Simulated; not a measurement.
# CdV, r2SCAN0: a self-consistent calculation at fixed positions

Program: an electronic-structure code (development build), plane waves with its own PAW datasets. The cell is a known structure type with other elements put in, at an estimated volume. It was generated, and needn't be a real material.

## Input

Lengths are in Å, energies in eV and positions fractional. Keys for the starting density, mixing and convergence are left out.

```yaml
crystal:
  lattice:
    - [2.969391, 0.0, 0.0]
    - [0.0, 2.969391, 0.0]
    - [0.0, 0.0, 3.56119]
  atoms:
    - { symbol: Cd, position: [0.0, 0.0, 0.0] }
    - { symbol: V, position: [0.5, 0.5, 0.5], spin: 2.0 }
kpoints:
  mp_grid: { grid: [4, 4, 3], shift: [0, 0, 0] }
magnetization:
  spin_polarized: true
scf:
  occupations: { method: fermi_dirac }
hamiltonian:
  pseudopotentials: { kind: paw }
  xc: r2scan0
basis:
  ecutwfc: 500
```

## Result

The hybrid ran on the mesh above. Its free energy and density were then corrected to a 6×6×5 mesh, by adding the change that an r2SCAN run showed between the two meshes.

- Free energy: -11182.4557 eV per cell, -5591.2278 eV per atom (its zero depends on the PAW datasets)
- Valence electrons: 33
- Spin: collinear
- Total spin moment of the cell: about 2.3 μB

Electrons near each atom are the smooth valence density's integral over a sphere (radii in Å: Cd 1.40, V 1.40). The spheres may overlap, only waves up to 11 Å⁻¹ are summed, and the values aren't ionic charges. The spin moments are the program's own, from other spheres that don't overlap.

| Atom | Electrons | Spin moment, μB |
|---|---|---|
| Cd 1 | 19.21 | 0.00 |
| V 2 | 12.11 | 2.48 |

Long-wave Fourier components of the smooth valence density, as its integral over the cell times exp(-iG·r), in electrons:

| h k l | d, Å | Re | Im |
|---|---|---|---|
| 0 0 1 | 3.561 | 5.66 | 0.00 |
| 0 1 0 | 2.969 | 5.11 | 0.00 |
| 1 0 0 | 2.969 | 5.12 | 0.00 |
| 0 1 1 | 2.281 | 17.3 | 0.00 |
| 0 1 -1 | 2.281 | 17.3 | 0.00 |
| 1 0 1 | 2.281 | 17.3 | 0.00 |
| 1 0 -1 | 2.281 | 17.2 | 0.00 |
| 1 1 0 | 2.100 | 15.8 | 0.00 |
| 1 -1 0 | 2.100 | 15.8 | 0.00 |
| 1 1 1 | 1.809 | 2.90 | 0.00 |
| 1 1 -1 | 1.809 | 2.90 | 0.00 |
| 1 -1 1 | 1.809 | 2.89 | 0.00 |
| 1 -1 -1 | 1.809 | 2.91 | 0.00 |
| 0 0 2 | 1.781 | 12.7 | 0.00 |

This state isn't known to be the ground state.
